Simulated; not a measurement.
# PbAsTe2, PBE: a self-consistent calculation at fixed positions

Program: an electronic-structure code (development build), plane waves with its own PAW datasets. The cell is a known structure type with other elements put in, at an estimated volume. It was generated, and needn't be a real material.

## Input

Lengths are in Å, energies in eV and positions fractional. Keys for the starting density, mixing and convergence are left out.

```yaml
crystal:
  lattice:
    - [2.203058, 3.815804, 0.0]
    - [-2.203058, 3.815804, 0.0]
    - [-2.203058, 1.271932, 8.447392]
  atoms:
    - { symbol: Pb, position: [0.5, 0.0, 0.5] }
    - { symbol: As, position: [0.0, 0.0, 0.0] }
    - { symbol: Te, position: [0.26809, 0.46382, 0.80427] }
    - { symbol: Te, position: [0.73191, 0.53618, 0.19573] }
kpoints:
  mp_grid: { grid: [5, 5, 2], shift: [0.0, 0.0, 0.0] }
magnetization:
  spin_polarized: false
scf:
  occupations: { method: gaussian, width: 0.0726 }
  lower_state_search: "off"
hamiltonian:
  pseudopotentials: { kind: paw }
  xc: pbe
basis:
  ecutwfc: 420
```

## Result

- Free energy: -30722.2475 eV per cell, -7680.5619 eV per atom (its zero depends on the PAW datasets)
- Energy extrapolated to zero smearing: -30722.2459 eV per cell
- Valence electrons: 61
- k-points at the start of the run: 18
- Spin: not polarised

Electrons near each atom are the smooth valence density's integral over a sphere (radii in Å: Pb 1.40, As 1.40, Te 1.40). The spheres may overlap, only waves up to 11 Å⁻¹ are summed, and the values aren't ionic charges.

| Atom | Electrons |
|---|---|
| Pb 1 | 11.78 |
| As 2 | 13.62 |
| Te 3 | 13.95 |
| Te 4 | 13.95 |

Long-wave Fourier components of the smooth valence density, as its integral over the cell times exp(-iG·r), in electrons:

| h k l | d, Å | Re | Im |
|---|---|---|---|
| 0 0 1 | 8.447 | 11.3 | 0.00 |
| 0 0 2 | 4.224 | 3.14 | 0.00 |
| 0 1 1 | 3.773 | -0.26 | 0.00 |
| 1 0 0 | 3.773 | -0.24 | 0.00 |
| 1 1 0 | 3.773 | -0.24 | 0.00 |
| 0 1 0 | 3.654 | -1.24 | 0.00 |
| 1 1 1 | 3.654 | -1.25 | 0.00 |
| 1 0 -1 | 3.654 | -1.25 | 0.00 |
| 0 1 2 | 3.269 | 36.6 | 0.00 |
| 1 0 1 | 3.269 | 36.5 | 0.00 |
| 1 1 -1 | 3.269 | 36.5 | 0.00 |
| 0 1 -1 | 3.049 | -7.69 | 0.00 |
| 1 0 -2 | 3.049 | -7.66 | 0.00 |
| 1 1 2 | 3.049 | -7.66 | 0.00 |

This state isn't known to be the ground state.
